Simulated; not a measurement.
# Ir2Te2NaBeH3, r2SCAN: a self-consistent calculation at fixed positions

Program: an electronic-structure code (development build), plane waves with its own PAW datasets. The cell is a stack of two films. It was generated, and needn't be a real material.

## Input

Lengths are in Å, energies in eV and positions fractional. Keys for the starting density, mixing and convergence are left out.

```yaml
crystal:
  lattice:
    - [3.519608, -0.010224, -0.005704]
    - [0.952587, 3.247343, -0.021191]
    - [-0.015019, -0.055776, 9.211714]
  atoms:
    - { symbol: Ir, position: [0.657175, 0.239251, 0.558652] }
    - { symbol: Ir, position: [0.64858, 0.248133, 0.245797] }
    - { symbol: Te, position: [0.982978, 0.562186, 0.072503] }
    - { symbol: Te, position: [0.329443, 0.884469, 0.39407] }
    - { symbol: Na, position: [0.721821, 0.429515, 0.865249] }
    - { symbol: Be, position: [0.260238, 0.924551, 0.714879] }
    - { symbol: H, position: [0.243164, 0.910162, 0.863029] }
    - { symbol: H, position: [0.734193, 0.898983, 0.711005] }
    - { symbol: H, position: [0.237031, 0.400543, 0.71463] }
kpoints:
  mp_grid: { grid: [5, 6, 2], shift: [0.0, 0.0, 0.5] }
magnetization:
  spin_polarized: true
scf:
  occupations: { method: fermi_dirac }
hamiltonian:
  pseudopotentials: { kind: paw }
  xc: r2scan
basis:
  ecutwfc: 500
```

## Result

- Free energy: -39511.6544 eV per cell, -4390.1838 eV per atom (its zero depends on the PAW datasets)
- Energy extrapolated to zero smearing: -39511.6107 eV per cell
- Valence electrons: 80
- k-points at the start of the run: 30
- Spin: collinear, with every site's spin moment under 0.01 μB

Electrons near each atom are the smooth valence density's integral over a sphere (radii in Å: Ir 1.40, Te 1.40, Na 1.40, Be 1.31, H 0.66). The spheres may overlap, only waves up to 11 Å⁻¹ are summed, and the values aren't ionic charges.

| Atom | Electrons |
|---|---|
| Ir 1 | 16.30 |
| Ir 2 | 16.60 |
| Te 3 | 14.49 |
| Te 4 | 14.75 |
| Na 5 | 8.98 |
| Be 6 | 2.46 |
| H 7 | 0.75 |
| H 8 | 0.70 |
| H 9 | 0.67 |

Long-wave Fourier components of the smooth valence density, as its integral over the cell times exp(-iG·r), in electrons:

| h k l | d, Å | Re | Im |
|---|---|---|---|
| 0 0 1 | 9.211 | -7.30 | -15.3 |
| 0 0 2 | 4.606 | 3.39 | -0.32 |
| 1 0 0 | 3.380 | -8.64 | 15.6 |
| 0 1 0 | 3.250 | -5.87 | -13.3 |
| 1 0 1 | 3.174 | 13.7 | 5.64 |
| 1 0 -1 | 3.173 | 20.3 | 1.88 |
| 0 1 -1 | 3.076 | -18.6 | 9.78 |
| 0 0 3 | 3.070 | -4.48 | 4.06 |
| 0 1 1 | 3.053 | -17.4 | 1.93 |
| 1 1 0 | 2.758 | 11.6 | -0.14 |
| 1 0 2 | 2.725 | 14.0 | -11.3 |
| 1 0 -2 | 2.725 | -1.66 | 5.03 |
| 0 1 -2 | 2.671 | 4.24 | -0.84 |
| 1 1 -1 | 2.649 | -15.3 | -0.61 |

This state isn't known to be the ground state.
